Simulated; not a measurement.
# AuOLi3, r2SCAN: a self-consistent calculation at fixed positions

Program: an electronic-structure code (development build), plane waves with its own PAW datasets. The cell is a known structure type with other elements put in, then strained and with its atoms displaced. It was generated, and needn't be a real material.

## Input

Lengths are in Å, energies in eV and positions fractional. Keys for the starting density, mixing and convergence are left out.

```yaml
crystal:
  lattice:
    - [4.044673, -0.070802, -0.110912]
    - [-0.070802, 3.98298, -0.151653]
    - [-0.110912, -0.151653, 4.093292]
  atoms:
    - { symbol: Au, position: [0.995364, 0.998827, 0.997841] }
    - { symbol: O, position: [0.492567, 0.522347, 0.500387] }
    - { symbol: Li, position: [0.490116, 0.511682, 0.995109] }
    - { symbol: Li, position: [0.986239, 0.514628, 0.515248] }
    - { symbol: Li, position: [0.485193, 0.004411, 0.495713] }
kpoints:
  mp_grid: { grid: [5, 5, 5], shift: [0.0, 0.0, 0.0] }
magnetization:
  spin_polarized: false
scf:
  occupations: { method: fermi_dirac }
  lower_state_search: "off"
hamiltonian:
  pseudopotentials: { kind: paw }
  xc: r2scan
basis:
  ecutwfc: 500
```

## Result

- Free energy: -14351.0352 eV per cell, -2870.2070 eV per atom (its zero depends on the PAW datasets)
- Energy extrapolated to zero smearing: -14351.0352 eV per cell
- Valence electrons: 34
- k-points at the start of the run: 63
- Spin: not polarised

Electrons near each atom are the smooth valence density's integral over a sphere (radii in Å: Au 1.40, O 0.95, Li 1.40). The spheres may overlap, only waves up to 11 Å⁻¹ are summed, and the values aren't ionic charges.

| Atom | Electrons |
|---|---|
| Au 1 | 17.87 |
| O 2 | 5.64 |
| Li 3 | 3.01 |
| Li 4 | 3.08 |
| Li 5 | 3.16 |

Long-wave Fourier components of the smooth valence density, as its integral over the cell times exp(-iG·r), in electrons:

| h k l | d, Å | Re | Im |
|---|---|---|---|
| 0 0 1 | 4.080 | 7.02 | 0.43 |
| 1 0 0 | 4.038 | 6.97 | 0.02 |
| 0 1 0 | 3.973 | 6.95 | 1.16 |
| 0 1 -1 | 2.962 | 14.4 | -0.41 |
| 1 0 -1 | 2.955 | 14.4 | 0.12 |
| 1 -1 0 | 2.888 | 14.0 | 0.79 |
| 1 0 1 | 2.792 | 13.6 | 0.73 |
| 1 1 0 | 2.779 | 13.5 | -0.14 |
| 0 1 1 | 2.743 | 13.3 | -0.65 |
| 1 1 -1 | 2.402 | 10.5 | 0.70 |
| 1 -1 1 | 2.374 | 10.4 | 0.29 |
| 1 -1 -1 | 2.340 | 10.2 | 0.14 |
| 1 1 1 | 2.204 | 9.58 | 0.76 |
| 0 0 2 | 2.040 | 14.9 | 0.07 |

This state isn't known to be the ground state.
